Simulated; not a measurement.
# MoO3Ca, PBE +U: a self-consistent calculation at fixed positions

Program: an electronic-structure code (development build), plane waves with its own PAW datasets. The cell is a known structure type with other elements put in, at an estimated volume. It was generated, and needn't be a real material.

## Input

Lengths are in Å, energies in eV and positions fractional. Keys for the starting density, mixing and convergence are left out.

```yaml
crystal:
  lattice:
    - [4.03085733, 0.0, 0.0]
    - [0.0, 4.03085733, 0.0]
    - [0.0, 0.0, 4.03085733]
  symmetry: { detect: false, time_reversal: true }
  atoms:
    - { symbol: Mo, position: [0.0, 0.0, 0.0], spin: 2.0 }
    - { symbol: O, position: [0.5, 0.0, 0.0] }
    - { symbol: O, position: [0.0, 0.5, 0.0] }
    - { symbol: O, position: [0.0, 0.0, 0.5] }
    - { symbol: Ca, position: [0.5, 0.5, 0.5] }
kpoints:
  mp_grid: { grid: [5, 5, 5], shift: [0.5, 0.5, 0.5] }
magnetization:
  spin_polarized: true
scf:
  occupations: { method: gaussian, width: 0.0771 }
hamiltonian:
  pseudopotentials: { kind: paw }
  xc: pbe
  hubbard:
    projectors: all-electron-ortho-atomic
    sites: [{ species: Mo, l: d, u_eff: 3.14 }]
basis:
  ecutwfc: 420
```

## Result

- Free energy: -8475.7401 eV per cell, -1695.1480 eV per atom (its zero depends on the PAW datasets)
- Energy extrapolated to zero smearing: -8475.7356 eV per cell
- Valence electrons: 42
- k-points at the start of the run: 63
- Spin: collinear
- Total spin moment of the cell: about 2.0 μB

Electrons near each atom are the smooth valence density's integral over a sphere (radii in Å: Mo 1.40, O 0.95, Ca 1.40). The spheres may overlap, only waves up to 11 Å⁻¹ are summed, and the values aren't ionic charges. The spin moments are the program's own, from other spheres that don't overlap.

| Atom | Electrons | Spin moment, μB |
|---|---|---|
| Mo 1 | 13.14 | 1.14 |
| O 2 | 5.73 | 0.01 |
| O 3 | 5.73 | 0.01 |
| O 4 | 5.73 | 0.01 |
| Ca 5 | 8.27 | 0.02 |

Eigenvalues of the Hubbard occupation matrices (spin up; spin down):

- Mo 1 4d: 0.35 0.35 0.81 0.81 0.81; 0.20 0.20 0.20 0.32 0.32

Long-wave Fourier components of the smooth valence density, as the integral over the cell of the density times exp(-iG·r), in electrons:

| h k l | d, Å | Re | Im |
|---|---|---|---|
| 0 0 1 | 4.031 | 8.00 | 0.00 |
| 0 1 0 | 4.031 | 8.00 | 0.00 |
| 1 0 0 | 4.031 | 8.00 | 0.00 |
| 0 1 1 | 2.850 | 8.14 | 0.00 |
| 0 1 -1 | 2.850 | 8.14 | 0.00 |
| 1 0 1 | 2.850 | 8.14 | 0.00 |
| 1 0 -1 | 2.850 | 8.14 | 0.00 |
| 1 1 0 | 2.850 | 8.14 | 0.00 |
| 1 -1 0 | 2.850 | 8.14 | 0.00 |
| 1 1 1 | 2.327 | -9.70 | 0.00 |
| 1 1 -1 | 2.327 | -9.70 | 0.00 |
| 1 -1 1 | 2.327 | -9.70 | 0.00 |
| 1 -1 -1 | 2.327 | -9.70 | 0.00 |
| 0 0 2 | 2.015 | 17.2 | 0.00 |

This state isn't known to be the ground state.
